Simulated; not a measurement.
# I4S4O2, revPBE: a self-consistent calculation at fixed positions

Program: an electronic-structure code (development build), plane waves with its own PAW datasets. The cell is a known structure type with other elements put in, at an estimated volume, with no exact symmetry. It was generated, and needn't be a real material.

## Input

Lengths are in Å, energies in eV and positions fractional. Keys for the starting density, mixing and convergence are left out.

```yaml
crystal:
  lattice:
    - [-0.06318779, 0.00249035, 6.04772655]
    - [6.90330728, 0.05236523, -0.07233663]
    - [3.52900842, 6.13927766, -3.05754022]
  atoms:
    - { symbol: I, position: [0.845481, 0.290731, 0.713496] }
    - { symbol: I, position: [0.138377, 0.665008, 0.331502] }
    - { symbol: I, position: [0.631976, 0.008522, 0.297276] }
    - { symbol: I, position: [0.347558, 0.984068, 0.7024] }
    - { symbol: S, position: [0.61338, 0.568406, 0.159858] }
    - { symbol: S, position: [0.438868, 0.406627, 0.830388] }
    - { symbol: S, position: [0.923246, 0.765506, 0.805993] }
    - { symbol: S, position: [0.082647, 0.249726, 0.174588] }
    - { symbol: O, position: [0.28, 0.509474, 0.006402] }
    - { symbol: O, position: [0.741478, 0.513172, 0.006004] }
kpoints:
  mp_grid: { grid: [4, 3, 3], shift: [0.5, 0.5, 0.0] }
magnetization:
  spin_polarized: false
scf:
  occupations: { method: gaussian, width: 0.2921 }
  lower_state_search: "off"
hamiltonian:
  pseudopotentials: { kind: paw }
  xc: revpbe
basis:
  ecutwfc: 420
```

## Result

- Free energy: -34820.8315 eV per cell, -3482.0831 eV per atom (its zero depends on the PAW datasets)
- Energy extrapolated to zero smearing: -34820.6392 eV per cell
- Valence electrons: 104
- k-points at the start of the run: 18
- Spin: not polarised

Electrons near each atom are the smooth valence density's integral over a sphere (radii in Å: I 1.40, S 1.32, O 0.95). The spheres may overlap, only waves up to 11 Å⁻¹ are summed, and the values aren't ionic charges.

| Atom | Electrons |
|---|---|
| I 1 | 14.91 |
| I 2 | 14.95 |
| I 3 | 14.91 |
| I 4 | 14.91 |
| S 5 | 5.18 |
| S 6 | 4.84 |
| S 7 | 4.82 |
| S 8 | 4.80 |
| O 9 | 5.36 |
| O 10 | 5.47 |

Long-wave Fourier components of the smooth valence density, as its integral over the cell times exp(-iG·r), in electrons:

| h k l | d, Å | Re | Im |
|---|---|---|---|
| 0 0 1 | 6.114 | 0.59 | 1.46 |
| 0 1 1 | 6.050 | -1.20 | 0.70 |
| 0 1 0 | 5.972 | -0.76 | -0.76 |
| 1 0 0 | 5.423 | -1.43 | 0.86 |
| 1 0 -1 | 5.418 | -3.23 | 2.82 |
| 1 -1 -1 | 4.596 | 3.33 | -0.68 |
| 1 1 0 | 4.502 | -0.33 | 1.04 |
| 1 -1 -2 | 3.690 | 27.3 | 4.94 |
| 1 -1 0 | 3.658 | -27.5 | -0.12 |
| 1 1 1 | 3.643 | 28.0 | 2.76 |
| 1 1 -1 | 3.607 | -24.5 | -10.0 |
| 0 1 2 | 3.533 | -34.2 | 2.41 |
| 0 1 -1 | 3.487 | -29.3 | -5.17 |
| 0 2 1 | 3.451 | -15.5 | -3.72 |

This state isn't known to be the ground state.
